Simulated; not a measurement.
# CeSi2Os2, PBE: a self-consistent calculation at fixed positions

Program: an electronic-structure code (development build), plane waves with its own PAW datasets. The cell is a crystal's, with a point defect. It was generated, and needn't be a real material.

## Input

Lengths are in Å, energies in eV and positions fractional. Keys for the starting density, mixing and convergence are left out.

```yaml
crystal:
  lattice:
    - [4.222364, 0.032065, 0.051654]
    - [0.032065, 4.066095, 0.168582]
    - [0.086231, 0.281429, 6.971213]
  atoms:
    - { symbol: Ce, position: [0.272794, 0.25129, 0.701069] }
    - { symbol: Si, position: [0.285737, 0.249257, 0.174404] }
    - { symbol: Si, position: [0.745203, 0.74847, 0.832112] }
    - { symbol: Os, position: [0.730171, 0.210367, 0.996636] }
    - { symbol: Os, position: [0.257564, 0.772122, 0.001789] }
kpoints:
  mp_grid: { grid: [4, 5, 3], shift: [0.5, 0.0, 0.0] }
magnetization:
  spin_polarized: false
scf:
  occupations: { method: fermi_dirac }
  lower_state_search: "off"
hamiltonian:
  pseudopotentials: { kind: paw }
  xc: pbe
basis:
  ecutwfc: 420
```

## Result

- Free energy: -30616.5515 eV per cell, -6123.3103 eV per atom (its zero depends on the PAW datasets)
- Energy extrapolated to zero smearing: -30616.4651 eV per cell
- Valence electrons: 52
- k-points at the start of the run: 30
- Spin: not polarised

Electrons near each atom are the smooth valence density's integral over a sphere (radii in Å: Ce 1.40, Si 1.40, Os 1.40). The spheres may overlap, only waves up to 11 Å⁻¹ are summed, and the values aren't ionic charges.

| Atom | Electrons |
|---|---|
| Ce 1 | 9.47 |
| Si 2 | 3.92 |
| Si 3 | 4.17 |
| Os 4 | 15.27 |
| Os 5 | 15.23 |

Long-wave Fourier components of the smooth valence density, as its integral over the cell times exp(-iG·r), in electrons:

| h k l | d, Å | Re | Im |
|---|---|---|---|
| 0 0 1 | 6.952 | 28.8 | 9.43 |
| 1 0 0 | 4.221 | -3.64 | -6.92 |
| 0 1 0 | 4.056 | 4.47 | -6.46 |
| 1 0 1 | 3.647 | 0.59 | 1.09 |
| 0 1 1 | 3.634 | 7.34 | 2.00 |
| 1 0 -1 | 3.571 | -4.27 | 2.22 |
| 0 0 2 | 3.476 | 14.2 | -2.70 |
| 0 1 -1 | 3.385 | 0.87 | 1.75 |
| 1 1 0 | 2.945 | 10.5 | 2.48 |
| 1 -1 0 | 2.904 | -11.2 | -0.58 |
| 1 1 1 | 2.789 | 16.0 | -2.26 |
| 0 1 2 | 2.752 | 0.18 | 3.51 |
| 1 -1 -1 | 2.721 | -16.9 | -3.19 |
| 1 0 2 | 2.715 | -4.83 | 3.44 |

This state isn't known to be the ground state.
